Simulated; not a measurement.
# K2NaF6W, PBE: a self-consistent calculation at fixed positions

Program: an electronic-structure code (development build), plane waves with its own PAW datasets. The cell is a known structure type with other elements put in, at an estimated volume. It was generated, and needn't be a real material.

## Input

Lengths are in Å, energies in eV and positions fractional. Keys for the starting density, mixing and convergence are left out.

```yaml
crystal:
  lattice:
    - [0.0, 4.266612, 4.266612]
    - [4.266612, 0.0, 4.266612]
    - [4.266612, 4.266612, 0.0]
  atoms:
    - { symbol: K, position: [0.25, 0.25, 0.25] }
    - { symbol: K, position: [0.75, 0.75, 0.75] }
    - { symbol: Na, position: [0.5, 0.5, 0.5] }
    - { symbol: F, position: [0.76, 0.24, 0.24] }
    - { symbol: F, position: [0.24, 0.76, 0.24] }
    - { symbol: F, position: [0.24, 0.76, 0.76] }
    - { symbol: F, position: [0.76, 0.24, 0.76] }
    - { symbol: F, position: [0.24, 0.24, 0.76] }
    - { symbol: F, position: [0.76, 0.76, 0.24] }
    - { symbol: W, position: [0.0, 0.0, 0.0] }
kpoints:
  mp_grid: { grid: [4, 4, 4], shift: [0.0, 0.0, 0.0] }
magnetization:
  spin_polarized: false
scf:
  occupations: { method: fermi_dirac }
  lower_state_search: "off"
hamiltonian:
  pseudopotentials: { kind: paw }
  xc: pbe
basis:
  ecutwfc: 420
```

## Result

- Free energy: -19804.0862 eV per cell, -1980.4086 eV per atom (its zero depends on the PAW datasets)
- Energy extrapolated to zero smearing: -19803.8838 eV per cell
- Valence electrons: 83
- k-points at the start of the run: 8
- Spin: not polarised

Electrons near each atom are the smooth valence density's integral over a sphere (radii in Å: K 1.40, Na 1.40, F 0.96, W 1.40). The spheres may overlap, only waves up to 11 Å⁻¹ are summed, and the values aren't ionic charges.

| Atom | Electrons |
|---|---|
| K 1 | 7.80 |
| K 2 | 7.80 |
| Na 3 | 8.56 |
| F 4 | 6.73 |
| F 5 | 6.73 |
| F 6 | 6.73 |
| F 7 | 6.73 |
| F 8 | 6.73 |
| F 9 | 6.73 |
| W 10 | 12.71 |

Long-wave Fourier components of the smooth valence density, as its integral over the cell times exp(-iG·r), in electrons:

| h k l | d, Å | Re | Im |
|---|---|---|---|
| 0 0 1 | 4.927 | 5.25 | 0.00 |
| 0 1 0 | 4.927 | 5.25 | 0.00 |
| 1 0 0 | 4.927 | 5.25 | 0.00 |
| 1 1 1 | 4.927 | 5.25 | 0.00 |
| 0 1 1 | 4.267 | 17.1 | 0.00 |
| 1 0 1 | 4.267 | 17.1 | 0.00 |
| 1 1 0 | 4.267 | 17.1 | 0.00 |
| 1 2 1 | 3.017 | 13.3 | 0.00 |
| 2 1 1 | 3.017 | 13.3 | 0.00 |
| 0 1 -1 | 3.017 | 13.3 | 0.00 |
| 1 0 -1 | 3.017 | 13.3 | 0.00 |
| 1 1 2 | 3.017 | 13.3 | 0.00 |
| 1 -1 0 | 3.017 | 13.3 | 0.00 |
| 0 1 2 | 2.573 | -0.74 | 0.00 |

This state isn't known to be the ground state.
